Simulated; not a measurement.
# Cr2O2Br2, a composed functional: a self-consistent calculation at fixed positions

Program: an electronic-structure code (development build), plane waves with its own PAW datasets. The cell matches entry 1534386 of the Crystallography Open Database, at 1.014 times its volume per atom.

## Input

Lengths are in Å, energies in eV and positions fractional. Keys for the starting density, mixing and convergence are left out.

```yaml
crystal:
  lattice:
    - [3.880401, 0.0, 0.0]
    - [0.0, 3.246559, 0.0]
    - [0.0, 0.0, 8.397658]
  atoms:
    - { symbol: Cr, position: [0.25, 0.25, 0.102], spin: 3.0 }
    - { symbol: Cr, position: [0.75, 0.75, 0.898], spin: 3.0 }
    - { symbol: O, position: [0.25, 0.75, 0.965] }
    - { symbol: O, position: [0.75, 0.25, 0.035] }
    - { symbol: Br, position: [0.25, 0.75, 0.32] }
    - { symbol: Br, position: [0.75, 0.25, 0.68] }
kpoints:
  mp_grid: { grid: [3, 3, 1], shift: [0, 0, 0] }
magnetization:
  spin_polarized: true
scf:
  occupations: { method: gaussian, width: 0.1802 }
hamiltonian:
  pseudopotentials: { kind: paw }
  xc:
    exchange: pbe
    correlation: pbe
    exx: { coeff: 0.178, omega: 0.115 }
basis:
  ecutwfc: 420
```

## Result

The hybrid ran on the mesh above. Its free energy and density were then corrected to a 5×6×2 mesh, by adding the change that a PBE run showed between the two meshes.

- Free energy: -13462.0810 eV per cell, -2243.6802 eV per atom (its zero depends on the PAW datasets)
- Valence electrons: 54
- k-points at the start of the run: 4
- Spin: collinear
- Total spin moment of the cell: about 6.0 μB

Electrons near each atom are the smooth valence density's integral over a sphere (radii in Å: Cr 1.40, O 0.95, Br 1.40). The spheres may overlap, only waves up to 11 Å⁻¹ are summed, and the values aren't ionic charges. The spin moments are the program's own, from other spheres that don't overlap.

| Atom | Electrons | Spin moment, μB |
|---|---|---|
| Cr 1 | 13.75 | 2.47 |
| Cr 2 | 13.75 | 2.47 |
| O 3 | 5.79 | 0.00 |
| O 4 | 5.79 | 0.00 |
| Br 5 | 6.19 | -0.02 |
| Br 6 | 6.19 | -0.02 |

Long-wave Fourier components of the smooth valence density, as its integral over the cell times exp(-iG·r), in electrons:

| h k l | d, Å | Re | Im |
|---|---|---|---|
| 0 0 1 | 8.398 | 26.9 | 0.00 |
| 0 0 2 | 4.199 | 9.89 | 0.00 |
| 1 0 1 | 3.522 | -16.6 | 0.00 |
| 1 0 -1 | 3.522 | 16.6 | 0.00 |
| 0 1 1 | 3.028 | -7.78 | 0.00 |
| 0 1 -1 | 3.028 | 7.78 | 0.00 |
| 1 0 2 | 2.850 | -9.64 | 0.00 |
| 1 0 -2 | 2.850 | 9.64 | 0.00 |
| 0 0 3 | 2.799 | 5.50 | 0.00 |
| 0 1 2 | 2.568 | -22.5 | 0.00 |
| 0 1 -2 | 2.568 | 22.5 | 0.00 |
| 1 1 0 | 2.490 | -4.74 | 0.00 |
| 1 -1 0 | 2.490 | 4.74 | 0.00 |
| 1 1 1 | 2.387 | -6.62 | 0.00 |

This state isn't known to be the ground state.
